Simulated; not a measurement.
# Mo2Te2Pt2, a composed functional: a self-consistent calculation at fixed positions

Program: an electronic-structure code (development build), plane waves with its own PAW datasets. The cell is a known structure type with other elements put in, then strained and with its atoms displaced. It was generated, and needn't be a real material.

## Input

Lengths are in Å, energies in eV and positions fractional. Keys for the starting density, mixing and convergence are left out.

```yaml
crystal:
  lattice:
    - [5.186446, 0.168488, 0.022706]
    - [0.162343, 5.232039, -0.050911]
    - [0.038296, -0.089116, 8.85834]
  atoms:
    - { symbol: Mo, position: [0.024141, 0.927335, 0.505889], spin: 2.0 }
    - { symbol: Mo, position: [0.535285, 0.443328, 0.437856], spin: -2.0 }
    - { symbol: Te, position: [0.009704, 0.986942, 0.967884] }
    - { symbol: Te, position: [0.485731, 0.472, 0.971181] }
    - { symbol: Pt, position: [0.018872, 0.435742, 0.302108] }
    - { symbol: Pt, position: [0.483521, 0.020816, 0.695851] }
kpoints:
  mp_grid: { grid: [2, 2, 1], shift: [0, 0, 0] }
magnetization:
  spin_polarized: true
scf:
  occupations: { method: gaussian, width: 0.0138 }
hamiltonian:
  pseudopotentials: { kind: paw }
  xc: { preset: r2scan0, exx: 0.13 }
basis:
  ecutwfc: 500
```

## Result

The hybrid ran on the mesh above. Its free energy and density were then corrected to a 4×4×2 mesh, by adding the change that an r2SCAN run showed between the two meshes.

- Free energy: -48982.5115 eV per cell, -8163.7519 eV per atom (its zero depends on the PAW datasets)
- Valence electrons: 96
- k-points at the start of the run: 4
- Spin: collinear
- Total spin moment of the cell: about -0.3 μB

Electrons near each atom are the smooth valence density's integral over a sphere (radii in Å: Mo 1.40, Te 1.40, Pt 1.40). The spheres may overlap, only waves up to 11 Å⁻¹ are summed, and the values aren't ionic charges. The spin moments are the program's own, from other spheres that don't overlap.

| Atom | Electrons | Spin moment, μB |
|---|---|---|
| Mo 1 | 11.98 | 3.31 |
| Mo 2 | 12.03 | -3.06 |
| Te 3 | 13.75 | -0.24 |
| Te 4 | 13.76 | 0.02 |
| Pt 5 | 16.71 | 0.07 |
| Pt 6 | 16.60 | -0.27 |

Long-wave Fourier components of the smooth valence density, as its integral over the cell times exp(-iG·r), in electrons:

| h k l | d, Å | Re | Im |
|---|---|---|---|
| 0 0 1 | 8.857 | -6.69 | 1.19 |
| 0 1 0 | 5.223 | 0.78 | -8.14 |
| 1 0 0 | 5.179 | 0.14 | -4.55 |
| 0 1 -1 | 4.539 | 4.18 | -29.9 |
| 1 0 1 | 4.489 | 0.34 | -23.6 |
| 0 1 1 | 4.460 | -5.61 | 30.0 |
| 1 0 -1 | 4.452 | -1.79 | 20.9 |
| 0 0 2 | 4.428 | 17.8 | 15.2 |
| 1 1 0 | 3.800 | 14.3 | 3.88 |
| 1 -1 0 | 3.566 | 12.8 | -9.14 |
| 1 1 -1 | 3.502 | 15.7 | -0.27 |
| 1 1 1 | 3.483 | 8.15 | 0.75 |
| 0 1 -2 | 3.412 | -3.23 | 26.1 |
| 1 0 2 | 3.382 | 1.39 | 9.73 |

This state isn't known to be the ground state.
